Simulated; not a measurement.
# Bi4Tl2Ag2, PBE: a self-consistent calculation at fixed positions

Program: an electronic-structure code (development build), plane waves with its own PAW datasets. The cell is a known structure type with other elements put in, then strained and with its atoms displaced. It was generated, and needn't be a real material.

## Input

Lengths are in Å, energies in eV and positions fractional. Keys for the starting density, mixing and convergence are left out.

```yaml
crystal:
  lattice:
    - [-4.150205, 3.947396, 3.497773]
    - [4.133414, -4.119396, 3.66676]
    - [4.040398, 4.009589, -3.685041]
  atoms:
    - { symbol: Bi, position: [0.694809, 0.185891, 0.876771] }
    - { symbol: Bi, position: [0.189888, 0.31313, 0.480544] }
    - { symbol: Bi, position: [0.294284, 0.802687, 0.122778] }
    - { symbol: Bi, position: [0.786422, 0.671832, 0.455845] }
    - { symbol: Tl, position: [0.243087, 0.247252, 0.010585] }
    - { symbol: Tl, position: [0.731405, 0.760318, 0.985712] }
    - { symbol: Ag, position: [0.276296, 0.772901, 0.506243] }
    - { symbol: Ag, position: [0.736299, 0.21734, 0.476572] }
kpoints:
  mp_grid: { grid: [4, 4, 3], shift: [0.5, 0.5, 0.5] }
magnetization:
  spin_polarized: false
scf:
  occupations: { method: fermi_dirac }
  lower_state_search: "off"
hamiltonian:
  pseudopotentials: { kind: paw }
  xc: pbe
basis:
  ecutwfc: 420
```

## Result

- Free energy: -87653.1251 eV per cell, -10956.6406 eV per atom (its zero depends on the PAW datasets)
- Energy extrapolated to zero smearing: -87653.0236 eV per cell
- Valence electrons: 124
- k-points at the start of the run: 24
- Spin: not polarised

Electrons near each atom are the smooth valence density's integral over a sphere (radii in Å: Bi 1.40, Tl 1.40, Ag 1.40). The spheres may overlap, only waves up to 11 Å⁻¹ are summed, and the values aren't ionic charges.

| Atom | Electrons |
|---|---|
| Bi 1 | 12.80 |
| Bi 2 | 12.77 |
| Bi 3 | 12.82 |
| Bi 4 | 12.73 |
| Tl 5 | 11.26 |
| Tl 6 | 11.25 |
| Ag 7 | 18.15 |
| Ag 8 | 18.10 |

Long-wave Fourier components of the smooth valence density, as its integral over the cell times exp(-iG·r), in electrons:

| h k l | d, Å | Re | Im |
|---|---|---|---|
| 1 -1 0 | 5.777 | -18.8 | 5.10 |
| 0 0 1 | 5.621 | -18.5 | -6.33 |
| 0 1 -1 | 5.450 | -1.19 | -1.64 |
| 1 0 -1 | 5.399 | 3.73 | 1.42 |
| 0 1 0 | 5.370 | 4.90 | -0.03 |
| 1 0 0 | 5.197 | -5.07 | 0.37 |
| 1 -1 -1 | 4.086 | 19.8 | 0.39 |
| 1 -1 1 | 3.974 | 16.4 | -2.03 |
| 1 1 -1 | 3.579 | -6.84 | 0.83 |
| 1 -2 0 | 3.292 | -27.2 | 1.43 |
| 1 -2 1 | 3.280 | 27.5 | 2.80 |
| 2 -1 -1 | 3.247 | -23.8 | 1.10 |
| 1 0 -2 | 3.246 | 26.6 | -2.05 |
| 0 1 -2 | 3.228 | -17.6 | 1.01 |

This state isn't known to be the ground state.
